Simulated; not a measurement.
# F8Au2K2, r2SCAN: a self-consistent calculation at fixed positions

Program: an electronic-structure code (development build), plane waves with its own PAW datasets. The cell is a slab in vacuum. It was generated, and needn't be a real material.

## Input

Lengths are in Å, energies in eV and positions fractional. Keys for the starting density, mixing and convergence are left out.

```yaml
crystal:
  lattice:
    - [6.826935, 0.0, 0.0]
    - [2.549912, -5.488127, 0.0]
    - [0.0, 0.0, 21.39996888]
  atoms:
    - { symbol: F, position: [0.025826, 0.176146, 0.53831193] }
    - { symbol: F, position: [0.792912, 0.421812, 0.42175454] }
    - { symbol: F, position: [0.886731, 0.919026, 0.46188169] }
    - { symbol: F, position: [0.112302, 0.646202, 0.57217815] }
    - { symbol: F, position: [0.496251, 0.430032, 0.52043889] }
    - { symbol: F, position: [0.283461, 0.671776, 0.39719684] }
    - { symbol: F, position: [0.671636, 0.011926, 0.60280316] }
    - { symbol: F, position: [0.447315, 0.942037, 0.47107616] }
    - { symbol: Au, position: [0.160742, 0.954808, 0.46804913] }
    - { symbol: Au, position: [0.418441, 0.296977, 0.58686171] }
    - { symbol: K, position: [0.560227, 0.215657, 0.4177773] }
    - { symbol: K, position: [0.789456, 0.615487, 0.5176519] }
kpoints:
  mp_grid: { grid: [3, 4, 1], shift: [0.0, 0.5, 0.0] }
magnetization:
  spin_polarized: false
scf:
  occupations: { method: gaussian, width: 0.1025 }
  lower_state_search: "off"
hamiltonian:
  pseudopotentials: { kind: paw }
  xc: r2scan
efield:
  axis: 3
  dipole_correction: true
basis:
  ecutwfc: 500
```

## Result

- Free energy: -35884.1442 eV per cell, -2990.3453 eV per atom (its zero depends on the PAW datasets)
- Energy extrapolated to zero smearing: -35884.1252 eV per cell
- Valence electrons: 112
- k-points at the start of the run: 6
- Spin: not polarised

Electrons near each atom are the smooth valence density's integral over a sphere (radii in Å: F 0.96, Au 1.40, K 1.40). The spheres may overlap, only waves up to 11 Å⁻¹ are summed, and the values aren't ionic charges.

| Atom | Electrons |
|---|---|
| F 1 | 6.68 |
| F 2 | 6.61 |
| F 3 | 6.71 |
| F 4 | 6.59 |
| F 5 | 6.74 |
| F 6 | 6.60 |
| F 7 | 6.69 |
| F 8 | 6.74 |
| Au 9 | 17.91 |
| Au 10 | 17.99 |
| K 11 | 7.93 |
| K 12 | 7.92 |

Long-wave Fourier components of the smooth valence density, as its integral over the cell times exp(-iG·r), in electrons:

| h k l | d, Å | Re | Im |
|---|---|---|---|
| 0 0 1 | 21.400 | -102 | 1.92 |
| 0 0 2 | 10.700 | 74.9 | -2.46 |
| 0 0 3 | 7.133 | -39.9 | 0.90 |
| 1 0 0 | 6.191 | -9.41 | -9.40 |
| 1 0 1 | 5.947 | 6.93 | 4.10 |
| 1 0 -1 | 5.947 | 6.26 | 13.0 |
| 0 1 0 | 5.488 | 9.16 | -8.47 |
| 1 1 0 | 5.385 | 14.3 | 14.5 |
| 1 0 2 | 5.359 | -0.51 | 0.96 |
| 1 0 -2 | 5.359 | 1.67 | -13.5 |
| 0 0 4 | 5.350 | 7.73 | 2.52 |
| 0 1 1 | 5.316 | -1.75 | 4.29 |
| 0 1 -1 | 5.316 | -17.1 | 8.98 |
| 1 1 1 | 5.222 | -26.0 | -19.6 |

This state isn't known to be the ground state.
